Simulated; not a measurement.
# Li3Sb, r2SCAN: a self-consistent calculation at fixed positions

Program: an electronic-structure code (development build), plane waves with its own PAW datasets. The cell matches entry 1537886 of the Crystallography Open Database, at 0.986 times its volume per atom.

## Input

Lengths are in Å, energies in eV and positions fractional. Keys for the starting density, mixing and convergence are left out.

```yaml
crystal:
  lattice:
    - [0.0, 3.270994, 3.270994]
    - [3.270994, 0.0, 3.270994]
    - [3.270994, 3.270994, 0.0]
  atoms:
    - { symbol: Li, position: [0.25, 0.25, 0.25] }
    - { symbol: Li, position: [0.75, 0.75, 0.75] }
    - { symbol: Sb, position: [0.0, 0.0, 0.0] }
    - { symbol: Li, position: [0.5, 0.5, 0.5] }
kpoints:
  mp_grid: { grid: [5, 5, 5], shift: [0.0, 0.0, 0.0] }
magnetization:
  spin_polarized: false
scf:
  occupations: { method: fermi_dirac }
  lower_state_search: "off"
hamiltonian:
  pseudopotentials: { kind: paw }
  xc: r2scan
basis:
  ecutwfc: 500
```

## Result

- Free energy: -7117.4396 eV per cell, -1779.3599 eV per atom (its zero depends on the PAW datasets)
- Energy extrapolated to zero smearing: -7117.4395 eV per cell
- Valence electrons: 24
- k-points at the start of the run: 10
- Spin: not polarised

Electrons near each atom are the smooth valence density's integral over a sphere (radii in Å: Li 1.40, Sb 1.40). The spheres may overlap, only waves up to 11 Å⁻¹ are summed, and the values aren't ionic charges.

| Atom | Electrons |
|---|---|
| Li 1 | 2.73 |
| Li 2 | 2.73 |
| Sb 3 | 13.25 |
| Li 4 | 2.47 |

Long-wave Fourier components of the smooth valence density, as its integral over the cell times exp(-iG·r), in electrons:

| h k l | d, Å | Re | Im |
|---|---|---|---|
| 1 1 1 | 3.777 | 8.60 | 0.00 |
| 0 0 1 | 3.777 | 8.60 | 0.00 |
| 0 1 0 | 3.777 | 8.60 | 0.00 |
| 1 0 0 | 3.777 | 8.60 | 0.00 |
| 0 1 1 | 3.271 | 7.58 | 0.00 |
| 1 0 1 | 3.271 | 7.58 | 0.00 |
| 1 1 0 | 3.271 | 7.58 | 0.00 |
| 1 1 2 | 2.313 | 11.6 | 0.00 |
| 1 2 1 | 2.313 | 11.6 | 0.00 |
| 1 -1 0 | 2.313 | 11.6 | 0.00 |
| 2 1 1 | 2.313 | 11.6 | 0.00 |
| 0 1 -1 | 2.313 | 11.6 | 0.00 |
| 1 0 -1 | 2.313 | 11.6 | 0.00 |
| 2 2 1 | 1.972 | 4.17 | 0.00 |

This state isn't known to be the ground state.
